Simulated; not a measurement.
# NaCoS2O8, a composed functional: a self-consistent calculation at fixed positions

Program: an electronic-structure code (development build), plane waves with its own PAW datasets. The cell is a known structure type with other elements put in, at an estimated volume. It was generated, and needn't be a real material.

## Input

Lengths are in Å, energies in eV and positions fractional. Keys for the starting density, mixing and convergence are left out.

```yaml
crystal:
  lattice:
    - [4.015874, 2.646837, 0.0]
    - [4.015874, -2.646837, 0.0]
    - [0.298114, 0.0, -6.995935]
  atoms:
    - { symbol: Na, position: [0.0, 0.0, 0.5] }
    - { symbol: Co, position: [0.0, 0.0, 0.0] }
    - { symbol: S, position: [0.3652, 0.3652, 0.77589] }
    - { symbol: S, position: [0.6348, 0.6348, 0.22411] }
    - { symbol: O, position: [0.2362, 0.2362, 0.9565] }
    - { symbol: O, position: [0.7638, 0.7638, 0.0435] }
    - { symbol: O, position: [0.2862, 0.2862, 0.5754] }
    - { symbol: O, position: [0.7138, 0.7138, 0.4246] }
    - { symbol: O, position: [0.7285, 0.2359, 0.7952] }
    - { symbol: O, position: [0.7641, 0.2715, 0.2048] }
    - { symbol: O, position: [0.2715, 0.7641, 0.2048] }
    - { symbol: O, position: [0.2359, 0.7285, 0.7952] }
kpoints:
  mp_grid: { grid: [4, 4, 3], shift: [0.0, 0.0, 0.0] }
magnetization:
  spin_polarized: false
scf:
  occupations: { method: fermi_dirac }
  lower_state_search: "off"
hamiltonian:
  pseudopotentials: { kind: paw }
  xc: { exchange: { rpbe: 0.87, b88: 0.13 }, correlation: pbe }
basis:
  ecutwfc: 420
```

## Result

- Free energy: -12978.9626 eV per cell, -1081.5802 eV per atom (its zero depends on the PAW datasets)
- Energy extrapolated to zero smearing: -12978.9472 eV per cell
- Valence electrons: 86
- k-points at the start of the run: 17
- Spin: not polarised

Electrons near each atom are the smooth valence density's integral over a sphere (radii in Å: Na 1.40, Co 1.39, S 1.32, O 0.95). The spheres may overlap, only waves up to 11 Å⁻¹ are summed, and the values aren't ionic charges.

| Atom | Electrons |
|---|---|
| Na 1 | 8.28 |
| Co 2 | 17.27 |
| S 3 | 8.02 |
| S 4 | 8.02 |
| O 5 | 5.78 |
| O 6 | 5.78 |
| O 7 | 5.74 |
| O 8 | 5.74 |
| O 9 | 5.76 |
| O 10 | 5.76 |
| O 11 | 5.76 |
| O 12 | 5.76 |

Long-wave Fourier components of the smooth valence density, as its integral over the cell times exp(-iG·r), in electrons:

| h k l | d, Å | Re | Im |
|---|---|---|---|
| 0 0 1 | 6.996 | 16.2 | 0.00 |
| 0 1 0 | 4.419 | 15.1 | 0.00 |
| 1 0 0 | 4.419 | 15.1 | 0.00 |
| 1 1 0 | 4.012 | 20.9 | 0.00 |
| 0 1 1 | 3.776 | 20.1 | 0.00 |
| 1 0 1 | 3.776 | 20.1 | 0.00 |
| 0 1 -1 | 3.697 | -3.15 | 0.00 |
| 1 0 -1 | 3.697 | -3.15 | 0.00 |
| 1 1 1 | 3.546 | -1.19 | 0.00 |
| 0 0 2 | 3.498 | 12.6 | 0.00 |
| 1 1 -1 | 3.418 | 20.6 | 0.00 |
| 0 1 2 | 2.775 | 19.1 | 0.00 |
| 1 0 2 | 2.775 | 19.1 | 0.00 |
| 0 1 -2 | 2.712 | 21.7 | 0.00 |

This state isn't known to be the ground state.
